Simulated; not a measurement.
# ZrGaNi2, PBEsol: a self-consistent calculation at fixed positions

Program: an electronic-structure code (development build), plane waves with its own PAW datasets. The cell is strained, with displaced atoms. It was generated, and needn't be a real material.

## Input

Lengths are in Å, energies in eV and positions fractional. Keys for the starting density, mixing and convergence are left out.

```yaml
crystal:
  lattice:
    - [0.001193, 3.021696, 3.042325]
    - [3.02236, 0.00556, 3.037959]
    - [3.043132, 3.038102, -0.015213]
  atoms:
    - { symbol: Zr, position: [0.487586, 0.502328, 0.493911] }
    - { symbol: Ga, position: [0.06322, 0.978328, 0.994204] }
    - { symbol: Ni, position: [0.28687, 0.259356, 0.269735] }
    - { symbol: Ni, position: [0.688704, 0.769904, 0.776341] }
kpoints:
  mp_grid: { grid: [5, 5, 5], shift: [0.0, 0.5, 0.0] }
magnetization:
  spin_polarized: false
scf:
  occupations: { method: methfessel_paxton, width: 0.0695 }
  lower_state_search: "off"
hamiltonian:
  pseudopotentials: { kind: paw }
  xc: pbesol
basis:
  ecutwfc: 420
```

## Result

- Free energy: -19483.4178 eV per cell, -4870.8545 eV per atom (its zero depends on the PAW datasets)
- Energy extrapolated to zero smearing: -19483.4176 eV per cell
- Valence electrons: 61
- k-points at the start of the run: 63
- Spin: not polarised

Electrons near each atom are the smooth valence density's integral over a sphere (radii in Å: Zr 1.40, Ga 1.40, Ni 1.38). The spheres may overlap, only waves up to 11 Å⁻¹ are summed, and the values aren't ionic charges.

| Atom | Electrons |
|---|---|
| Zr 1 | 10.35 |
| Ga 2 | 12.44 |
| Ni 3 | 17.94 |
| Ni 4 | 17.97 |

Long-wave Fourier components of the smooth valence density, as the integral over the cell of the density times exp(-iG·r), in electrons:

| h k l | d, Å | Re | Im |
|---|---|---|---|
| 0 0 1 | 3.525 | 3.45 | 0.00 |
| 1 1 1 | 3.502 | 9.94 | -4.10 |
| 1 0 0 | 3.500 | -6.77 | -5.05 |
| 0 1 0 | 3.493 | 3.74 | 1.35 |
| 1 1 0 | 3.048 | -11.6 | -1.59 |
| 0 1 1 | 3.032 | -11.6 | 8.19 |
| 1 0 1 | 3.027 | -11.7 | -0.75 |
| 1 0 -1 | 2.156 | 30.7 | 1.71 |
| 0 1 -1 | 2.151 | 33.0 | 1.71 |
| 1 1 2 | 2.150 | 31.2 | -7.35 |
| 2 1 1 | 2.144 | 28.0 | -5.15 |
| 1 2 1 | 2.143 | 31.6 | -5.72 |
| 1 -1 0 | 2.135 | 30.2 | 0.14 |
| 1 1 -1 | 1.842 | -2.14 | -2.73 |

This state isn't known to be the ground state. Spin polarisation was switched off, and a magnetic state may lie much lower.
